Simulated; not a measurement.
# K2NaAlF6, a composed functional: a self-consistent calculation at fixed positions

Program: an electronic-structure code (development build), plane waves with its own PAW datasets. The cell is strained, with displaced atoms. It was generated, and needn't be a real material.

## Input

Lengths are in Å, energies in eV and positions fractional. Keys for the starting density, mixing and convergence are left out.

```yaml
crystal:
  lattice:
    - [0.008391, 4.005365, 3.999876]
    - [3.992125, 0.009308, 3.99896]
    - [3.989362, 4.001686, 0.01207]
  atoms:
    - { symbol: K, position: [0.217004, 0.259584, 0.312554] }
    - { symbol: K, position: [0.780178, 0.72504, 0.730172] }
    - { symbol: Na, position: [0.529592, 0.524472, 0.442197] }
    - { symbol: Al, position: [0.011942, 0.995898, 0.014181] }
    - { symbol: F, position: [0.802936, 0.235754, 0.220573] }
    - { symbol: F, position: [0.208876, 0.812532, 0.24052] }
    - { symbol: F, position: [0.222076, 0.755083, 0.813992] }
    - { symbol: F, position: [0.771697, 0.234059, 0.772682] }
    - { symbol: F, position: [0.23314, 0.213962, 0.78048] }
    - { symbol: F, position: [0.740928, 0.77266, 0.281958] }
kpoints:
  mp_grid: { grid: [4, 4, 4], shift: [0.5, 0.5, 0.5] }
magnetization:
  spin_polarized: false
scf:
  occupations: { method: fermi_dirac }
  lower_state_search: "off"
hamiltonian:
  pseudopotentials: { kind: paw }
  xc: { exchange: { rpw86: 0.79, b88: 0.21 }, correlation: pbe }
basis:
  ecutwfc: 420
```

## Result

- Free energy: -10044.9749 eV per cell, -1004.4975 eV per atom (its zero depends on the PAW datasets)
- Energy extrapolated to zero smearing: -10044.9749 eV per cell
- Valence electrons: 72
- k-points at the start of the run: 32
- Spin: not polarised

Electrons near each atom are the smooth valence density's integral over a sphere (radii in Å: K 1.40, Na 1.40, Al 1.40, F 0.96). The spheres may overlap, only waves up to 11 Å⁻¹ are summed, and the values aren't ionic charges.

| Atom | Electrons |
|---|---|
| K 1 | 7.88 |
| K 2 | 7.88 |
| Na 3 | 8.94 |
| Al 4 | 4.91 |
| F 5 | 6.80 |
| F 6 | 6.82 |
| F 7 | 6.78 |
| F 8 | 6.75 |
| F 9 | 6.79 |
| F 10 | 6.77 |

Long-wave Fourier components of the smooth valence density, as the integral over the cell of the density times exp(-iG·r), in electrons:

| h k l | d, Å | Re | Im |
|---|---|---|---|
| 1 1 1 | 4.622 | 0.50 | -0.98 |
| 1 0 0 | 4.609 | 2.43 | 1.30 |
| 0 1 0 | 4.608 | -1.52 | 0.75 |
| 0 0 1 | 4.604 | -4.39 | -2.77 |
| 1 0 1 | 3.999 | 8.48 | -1.29 |
| 1 1 0 | 3.993 | 7.92 | -6.39 |
| 0 1 1 | 3.986 | 9.06 | -0.78 |
| 2 1 1 | 2.830 | 5.78 | -3.73 |
| 1 2 1 | 2.825 | 5.70 | -2.34 |
| 1 1 2 | 2.825 | 4.92 | 2.16 |
| 1 -1 0 | 2.821 | 6.87 | -1.11 |
| 0 1 -1 | 2.821 | 5.29 | -1.49 |
| 1 0 -1 | 2.817 | 5.49 | -4.33 |
| 2 1 2 | 2.414 | -7.35 | -1.43 |

This state isn't known to be the ground state.
